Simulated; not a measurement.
# Li2N2O6, r2SCAN: a self-consistent calculation at fixed positions

Program: an electronic-structure code (development build), plane waves with its own PAW datasets. The cell is a known structure type with other elements put in, at an estimated volume, with no exact symmetry. It was generated, and needn't be a real material.

## Input

Lengths are in Å, energies in eV and positions fractional. Keys for the starting density, mixing and convergence are left out.

```yaml
crystal:
  lattice:
    - [1.90251726, -4.35505782, -0.0022033]
    - [0.01756139, 2.61599735, -3.99635341]
    - [5.78489008, 0.02053844, -0.01233706]
  atoms:
    - { symbol: Li, position: [0.041797, 0.049651, 0.986722] }
    - { symbol: Li, position: [0.006505, 0.533159, 0.485635] }
    - { symbol: "N", position: [0.51713, 0.806795, 0.736232] }
    - { symbol: "N", position: [0.561611, 0.319071, 0.239459] }
    - { symbol: O, position: [0.993572, 0.782659, 0.728722] }
    - { symbol: O, position: [0.474694, 0.182872, 0.746642] }
    - { symbol: O, position: [0.977891, 0.276979, 0.774169] }
    - { symbol: O, position: [0.053219, 0.223277, 0.245051] }
    - { symbol: O, position: [0.496595, 0.759682, 0.243387] }
    - { symbol: O, position: [0.98946, 0.74925, 0.282628] }
kpoints:
  mp_grid: { grid: [5, 5, 4], shift: [0.0, 0.5, 0.5] }
magnetization:
  spin_polarized: false
scf:
  occupations: { method: fermi_dirac, width: 0.0125 }
  lower_state_search: "off"
hamiltonian:
  pseudopotentials: { kind: paw }
  xc: r2scan
basis:
  ecutwfc: 500
```

## Result

- Free energy: -4557.8645 eV per cell, -455.7864 eV per atom (its zero depends on the PAW datasets)
- Energy extrapolated to zero smearing: -4557.8616 eV per cell
- Valence electrons: 52
- k-points at the start of the run: 50
- Spin: not polarised

Electrons near each atom are the smooth valence density's integral over a sphere (radii in Å: Li 1.40, N 1.02, O 0.95). The spheres may overlap, only waves up to 11 Å⁻¹ are summed, and the values aren't ionic charges.

| Atom | Electrons |
|---|---|
| Li 1 | 5.24 |
| Li 2 | 5.30 |
| N 3 | 3.96 |
| N 4 | 3.92 |
| O 5 | 5.23 |
| O 6 | 5.27 |
| O 7 | 5.24 |
| O 8 | 5.25 |
| O 9 | 5.23 |
| O 10 | 5.27 |

Long-wave Fourier components of the smooth valence density, as its integral over the cell times exp(-iG·r), in electrons:

| h k l | d, Å | Re | Im |
|---|---|---|---|
| 0 0 1 | 5.128 | -0.79 | -0.03 |
| 1 -1 0 | 3.997 | -0.01 | -0.86 |
| 0 1 0 | 3.995 | 2.98 | 0.39 |
| 1 0 1 | 3.963 | -1.34 | -0.34 |
| 1 0 0 | 3.648 | 6.75 | -0.19 |
| 0 1 1 | 3.642 | 6.35 | 0.35 |
| 1 -1 1 | 3.617 | 5.91 | -1.73 |
| 1 -1 -1 | 2.831 | 1.48 | 5.96 |
| 0 1 -1 | 2.817 | 0.61 | -6.59 |
| 1 0 2 | 2.792 | 1.63 | 2.70 |
| 0 0 2 | 2.564 | -23.1 | 0.76 |
| 1 0 -1 | 2.480 | -0.22 | -0.40 |
| 0 1 2 | 2.468 | -1.65 | -0.84 |
| 1 -1 2 | 2.452 | -0.05 | -0.43 |

This state isn't known to be the ground state.
